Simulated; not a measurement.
# Yb4Cd2Sb4, r2SCAN: a self-consistent calculation at fixed positions

Program: an electronic-structure code (development build), plane waves with its own PAW datasets. The cell is a slab in vacuum. It was generated, and needn't be a real material.

## Input

Lengths are in Å, energies in eV and positions fractional. Keys for the starting density, mixing and convergence are left out.

```yaml
crystal:
  lattice:
    - [7.008967, 0.0, 0.0]
    - [0.153906, 4.55579, 0.0]
    - [0.0, 0.0, 17.089913]
  atoms:
    - { symbol: Yb, position: [0.463895, 0.817745, 0.440536] }
    - { symbol: Yb, position: [0.973633, 0.743416, 0.040756] }
    - { symbol: Yb, position: [0.768097, 0.748012, 0.270134] }
    - { symbol: Yb, position: [0.307463, 0.725964, 0.219407] }
    - { symbol: Cd, position: [0.606231, 0.266368, 0.152239] }
    - { symbol: Cd, position: [0.101578, 0.249978, 0.339576] }
    - { symbol: Sb, position: [0.026214, 0.300039, 0.175287] }
    - { symbol: Sb, position: [0.479451, 0.234352, 0.312291] }
    - { symbol: Sb, position: [0.981623, 0.772873, 0.415377] }
    - { symbol: Sb, position: [0.473843, 0.768753, 0.075163] }
kpoints:
  mp_grid: { grid: [3, 4, 1], shift: [0.5, 0.0, 0.0] }
magnetization:
  spin_polarized: false
scf:
  occupations: { method: gaussian, width: 0.023 }
  lower_state_search: standard
hamiltonian:
  pseudopotentials: { kind: paw }
  xc: r2scan
basis:
  ecutwfc: 500
```

## Result

- Free energy: -97760.6515 eV per cell, -9776.0652 eV per atom (its zero depends on the PAW datasets)
- Energy extrapolated to zero smearing: -97760.6502 eV per cell
- Valence electrons: 196
- k-points at the start of the run: 7
- Spin: not polarised

Electrons near each atom are the smooth valence density's integral over a sphere (radii in Å: Yb 1.40, Cd 1.40, Sb 1.40). The spheres may overlap, only waves up to 11 Å⁻¹ are summed, and the values aren't ionic charges.

| Atom | Electrons |
|---|---|
| Yb 1 | 22.00 |
| Yb 2 | 21.95 |
| Yb 3 | 22.11 |
| Yb 4 | 22.22 |
| Cd 5 | 18.87 |
| Cd 6 | 18.92 |
| Sb 7 | 13.29 |
| Sb 8 | 13.42 |
| Sb 9 | 13.21 |
| Sb 10 | 13.23 |

Long-wave Fourier components of the smooth valence density, as its integral over the cell times exp(-iG·r), in electrons:

| h k l | d, Å | Re | Im |
|---|---|---|---|
| 0 0 1 | 17.090 | 4.71 | -135 |
| 0 0 2 | 8.545 | -24.3 | 0.18 |
| 1 0 0 | 7.005 | -4.65 | -4.20 |
| 1 0 1 | 6.482 | 6.82 | 16.4 |
| 1 0 -1 | 6.482 | 13.0 | 3.55 |
| 0 0 3 | 5.697 | 4.29 | -21.8 |
| 1 0 2 | 5.417 | 14.9 | 7.25 |
| 1 0 -2 | 5.417 | -1.90 | -6.61 |
| 0 1 0 | 4.556 | 2.96 | 44.6 |
| 1 0 3 | 4.420 | 26.1 | 1.44 |
| 1 0 -3 | 4.420 | 31.1 | 3.29 |
| 0 1 1 | 4.402 | 1.47 | 5.12 |
| 0 1 -1 | 4.402 | -25.6 | 0.20 |
| 0 0 4 | 4.272 | 6.59 | 2.85 |

This state isn't known to be the ground state.
